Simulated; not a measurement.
# I2Tm2O8Bi4, a composed functional: a self-consistent calculation at fixed positions

Program: an electronic-structure code (development build), plane waves with its own PAW datasets. The cell is a slab in vacuum. It was generated, and needn't be a real material.

## Input

Lengths are in Å, energies in eV and positions fractional. Keys for the starting density, mixing and convergence are left out.

```yaml
crystal:
  lattice:
    - [3.932537, 0.0, 0.0]
    - [0.047929, 3.858462, 0.0]
    - [0.0, 0.0, 29.12624]
  atoms:
    - { symbol: I, position: [0.980566, 0.010316, 0.096231] }
    - { symbol: I, position: [0.038979, 0.026506, 0.425888] }
    - { symbol: Tm, position: [0.006991, 0.013963, 0.264572] }
    - { symbol: Tm, position: [0.063149, 0.128005, 0.581955] }
    - { symbol: O, position: [0.588737, 0.991947, 0.216715] }
    - { symbol: O, position: [0.56615, 0.013765, 0.543718] }
    - { symbol: O, position: [0.010372, 0.47739, 0.207286] }
    - { symbol: O, position: [0.063835, 0.542555, 0.533119] }
    - { symbol: O, position: [0.499398, 0.060242, 0.304105] }
    - { symbol: O, position: [0.544272, 0.065453, 0.630146] }
    - { symbol: O, position: [0.030632, 0.526966, 0.313062] }
    - { symbol: O, position: [0.101356, 0.537933, 0.634577] }
    - { symbol: Bi, position: [0.440937, 0.492202, 0.178625] }
    - { symbol: Bi, position: [0.626801, 0.535258, 0.504379] }
    - { symbol: Bi, position: [0.499662, 0.56098, 0.03009] }
    - { symbol: Bi, position: [0.478263, 0.559305, 0.346668] }
kpoints:
  mp_grid: { grid: [5, 5, 1], shift: [0.0, 0.5, 0.0] }
magnetization:
  spin_polarized: false
scf:
  occupations: { method: fermi_dirac, width: 0.0142 }
  lower_state_search: "off"
hamiltonian:
  pseudopotentials: { kind: paw }
  xc: { exchange: b88, correlation: lyp }
basis:
  ecutwfc: 420
```

## Result

- Free energy: -95182.6392 eV per cell, -5948.9149 eV per atom (its zero depends on the PAW datasets)
- Energy extrapolated to zero smearing: -95182.6218 eV per cell
- Valence electrons: 188
- k-points at the start of the run: 13
- Spin: not polarised

Electrons near each atom are the smooth valence density's integral over a sphere (radii in Å: I 1.40, Tm 1.40, O 0.95, Bi 1.40). The spheres may overlap, only waves up to 11 Å⁻¹ are summed, and the values aren't ionic charges.

| Atom | Electrons |
|---|---|
| I 1 | 15.10 |
| I 2 | 15.17 |
| Tm 3 | 20.96 |
| Tm 4 | 20.97 |
| O 5 | 5.67 |
| O 6 | 5.70 |
| O 7 | 5.80 |
| O 8 | 5.85 |
| O 9 | 5.70 |
| O 10 | 5.26 |
| O 11 | 5.75 |
| O 12 | 5.28 |
| Bi 13 | 13.03 |
| Bi 14 | 13.02 |
| Bi 15 | 12.64 |
| Bi 16 | 12.83 |

Long-wave Fourier components of the smooth valence density, as its integral over the cell times exp(-iG·r), in electrons:

| h k l | d, Å | Re | Im |
|---|---|---|---|
| 0 0 1 | 29.126 | -46.6 | -67.7 |
| 0 0 2 | 14.563 | 8.93 | -36.1 |
| 0 0 3 | 9.709 | 0.01 | 33.6 |
| 0 0 4 | 7.282 | 6.66 | -37.0 |
| 0 0 5 | 5.825 | 8.45 | -8.52 |
| 0 0 6 | 4.854 | -15.5 | -4.70 |
| 0 0 7 | 4.161 | 4.79 | -7.78 |
| 1 0 0 | 3.932 | 22.7 | -7.19 |
| 1 0 1 | 3.897 | -16.9 | -1.29 |
| 1 0 -1 | 3.897 | -17.3 | 9.43 |
| 0 1 0 | 3.858 | 16.5 | -9.68 |
| 0 1 1 | 3.825 | -5.99 | 5.31 |
| 0 1 -1 | 3.825 | -16.8 | 17.6 |
| 1 0 2 | 3.796 | -7.24 | -5.45 |

This state isn't known to be the ground state.
